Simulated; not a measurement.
# Sc4Ru16Sn4, a composed functional: a self-consistent calculation at fixed positions

Program: an electronic-structure code (development build), plane waves with its own PAW datasets. The cell is a crystal's, with a point defect. It was generated, and needn't be a real material.

## Input

Lengths are in Å, energies in eV and positions fractional. Keys for the starting density, mixing and convergence are left out.

```yaml
crystal:
  lattice:
    - [-7.044082, 0.108525, 0.066267]
    - [-0.066267, 0.066994, 6.966547]
    - [3.380383, 7.02039, 3.517134]
  atoms:
    - { symbol: Sc, position: [0.005143, 0.999102, 0.007756] }
    - { symbol: Sc, position: [0.492833, 0.49941, 0.001544] }
    - { symbol: Sc, position: [0.761248, 0.750576, 0.497975] }
    - { symbol: Sc, position: [0.25936, 0.251159, 0.507023] }
    - { symbol: Ru, position: [0.692769, 0.303526, 0.627797] }
    - { symbol: Ru, position: [0.187064, 0.810637, 0.62478] }
    - { symbol: Sn, position: [0.933081, 0.560852, 0.121849] }
    - { symbol: Ru, position: [0.443701, 0.060069, 0.130571] }
    - { symbol: Ru, position: [0.805833, 0.434162, 0.871295] }
    - { symbol: Ru, position: [0.315952, 0.942534, 0.870988] }
    - { symbol: Ru, position: [0.565769, 0.18032, 0.375065] }
    - { symbol: Ru, position: [0.061852, 0.689518, 0.376501] }
    - { symbol: Ru, position: [0.818064, 0.436606, 0.376117] }
    - { symbol: Ru, position: [0.319652, 0.938311, 0.377653] }
    - { symbol: Ru, position: [0.557755, 0.193341, 0.875668] }
    - { symbol: Ru, position: [0.074125, 0.679013, 0.882995] }
    - { symbol: Ru, position: [0.940527, 0.061593, 0.622137] }
    - { symbol: Ru, position: [0.434624, 0.558727, 0.618112] }
    - { symbol: Ru, position: [0.684276, 0.802318, 0.119428] }
    - { symbol: Ru, position: [0.187306, 0.324169, 0.122873] }
    - { symbol: Sn, position: [0.876349, 0.126184, 0.256672] }
    - { symbol: Ru, position: [0.381805, 0.622294, 0.257041] }
    - { symbol: Sn, position: [0.634475, 0.871653, 0.758885] }
    - { symbol: Sn, position: [0.124695, 0.382114, 0.745382] }
kpoints:
  mp_grid: { grid: [3, 3, 3], shift: [0.5, 0.0, 0.0] }
magnetization:
  spin_polarized: false
scf:
  occupations: { method: fermi_dirac }
hamiltonian:
  pseudopotentials: { kind: paw }
  xc: { exchange: rpw86, correlation: lyp }
basis:
  ecutwfc: 420
```

## Result

- Free energy: -127591.0329 eV per cell, -5316.2930 eV per atom (its zero depends on the PAW datasets)
- Energy extrapolated to zero smearing: -127590.5791 eV per cell
- Valence electrons: 356
- k-points at the start of the run: 14
- Spin: not polarised

Electrons near each atom are the smooth valence density's integral over a sphere (radii in Å: Sc 1.40, Ru 1.40, Sn 1.40). The spheres may overlap, only waves up to 11 Å⁻¹ are summed, and the values aren't ionic charges.

| Atom | Electrons |
|---|---|
| Sc 1 | 9.88 |
| Sc 2 | 9.96 |
| Sc 3 | 9.93 |
| Sc 4 | 9.94 |
| Ru 5 | 15.78 |
| Ru 6 | 15.83 |
| Sn 7 | 13.32 |
| Ru 8 | 15.77 |
| Ru 9 | 15.77 |
| Ru 10 | 15.72 |
| Ru 11 | 15.75 |
| Ru 12 | 15.77 |
| Ru 13 | 15.87 |
| Ru 14 | 15.76 |
| Ru 15 | 15.84 |
| Ru 16 | 15.87 |
| Ru 17 | 15.81 |
| Ru 18 | 15.78 |
| Ru 19 | 15.85 |
| Ru 20 | 15.85 |
| Sn 21 | 12.56 |
| Ru 22 | 15.08 |
| Sn 23 | 12.54 |
| Sn 24 | 12.56 |

Long-wave Fourier components of the smooth valence density, as its integral over the cell times exp(-iG·r), in electrons:

| h k l | d, Å | Re | Im |
|---|---|---|---|
| 0 0 1 | 7.038 | -2.71 | -0.80 |
| 1 0 0 | 6.375 | -4.37 | -2.32 |
| 0 1 1 | 6.289 | 1.57 | 0.37 |
| 1 0 -1 | 6.221 | -2.29 | -3.46 |
| 0 1 0 | 6.196 | -1.78 | 0.45 |
| 1 1 0 | 4.998 | 3.35 | 2.48 |
| 1 -1 -1 | 4.906 | -2.18 | 1.98 |
| 1 1 1 | 4.144 | -36.9 | 23.5 |
| 1 -1 0 | 4.040 | -36.0 | -22.6 |
| 1 -1 -2 | 4.010 | -33.9 | 29.2 |
| 1 1 -1 | 4.009 | -34.3 | -24.6 |
| 1 0 1 | 3.961 | -3.34 | 2.84 |
| 0 1 2 | 3.925 | -1.63 | 0.97 |
| 0 1 -1 | 3.858 | -3.23 | 0.42 |

This state isn't known to be the ground state.
